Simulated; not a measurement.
# Cs2Cu4Br6, PBE: a self-consistent calculation at fixed positions

Program: an electronic-structure code (development build), plane waves with its own PAW datasets. The cell is strained, with displaced atoms. It was generated, and needn't be a real material.

## Input

Lengths are in Å, energies in eV and positions fractional. Keys for the starting density, mixing and convergence are left out.

```yaml
crystal:
  lattice:
    - [5.021561, 6.207216, 0.028086]
    - [5.041427, -6.223098, -0.001544]
    - [-0.015631, -0.01395, -5.814413]
  atoms:
    - { symbol: Cs, position: [0.665883, 0.316398, 0.735908] }
    - { symbol: Cs, position: [0.315052, 0.689079, 0.265848] }
    - { symbol: Cu, position: [0.853053, 0.848464, 0.001325] }
    - { symbol: Cu, position: [0.171326, 0.184376, 0.49648] }
    - { symbol: Cu, position: [0.141367, 0.150658, 0.019085] }
    - { symbol: Cu, position: [0.836889, 0.834391, 0.523857] }
    - { symbol: Br, position: [0.12124, 0.903676, 0.763443] }
    - { symbol: Br, position: [0.868723, 0.120055, 0.23639] }
    - { symbol: Br, position: [0.569495, 0.828944, 0.722171] }
    - { symbol: Br, position: [0.395389, 0.187616, 0.250052] }
    - { symbol: Br, position: [0.823042, 0.61995, 0.261356] }
    - { symbol: Br, position: [0.170623, 0.409466, 0.746974] }
kpoints:
  mp_grid: { grid: [3, 3, 3], shift: [0.0, 0.0, 0.5] }
magnetization:
  spin_polarized: false
scf:
  occupations: { method: fermi_dirac }
  lower_state_search: "off"
hamiltonian:
  pseudopotentials: { kind: paw }
  xc: pbe
basis:
  ecutwfc: 420
```

## Result

- Free energy: -54550.5208 eV per cell, -4545.8767 eV per atom (its zero depends on the PAW datasets)
- Energy extrapolated to zero smearing: -54550.5208 eV per cell
- Valence electrons: 136
- k-points at the start of the run: 14
- Spin: not polarised

Electrons near each atom are the smooth valence density's integral over a sphere (radii in Å: Cs 1.40, Cu 1.40, Br 1.40). The spheres may overlap, only waves up to 11 Å⁻¹ are summed, and the values aren't ionic charges.

| Atom | Electrons |
|---|---|
| Cs 1 | 6.67 |
| Cs 2 | 6.69 |
| Cu 3 | 18.43 |
| Cu 4 | 18.55 |
| Cu 5 | 18.52 |
| Cu 6 | 18.50 |
| Br 7 | 6.17 |
| Br 8 | 6.12 |
| Br 9 | 6.11 |
| Br 10 | 6.20 |
| Br 11 | 6.20 |
| Br 12 | 6.16 |

Long-wave Fourier components of the smooth valence density, as its integral over the cell times exp(-iG·r), in electrons:

| h k l | d, Å | Re | Im |
|---|---|---|---|
| 0 1 0 | 7.833 | 36.9 | -0.89 |
| 1 0 0 | 7.809 | 37.6 | -1.26 |
| 1 -1 0 | 6.215 | 66.4 | 1.66 |
| 0 0 1 | 5.814 | -1.67 | -0.07 |
| 1 1 0 | 5.031 | -24.6 | 1.62 |
| 1 0 -1 | 4.680 | 8.72 | 1.51 |
| 0 1 -1 | 4.671 | 8.30 | 0.17 |
| 0 1 1 | 4.666 | 2.38 | 0.12 |
| 1 0 1 | 4.648 | 2.71 | -0.38 |
| 1 -1 -1 | 4.256 | 1.88 | -0.23 |
| 1 -1 1 | 4.236 | -0.44 | -2.10 |
| 0 2 0 | 3.917 | -37.0 | 2.29 |
| 2 0 0 | 3.905 | -30.3 | 0.57 |
| 1 -2 0 | 3.836 | 36.0 | 1.79 |

This state isn't known to be the ground state.
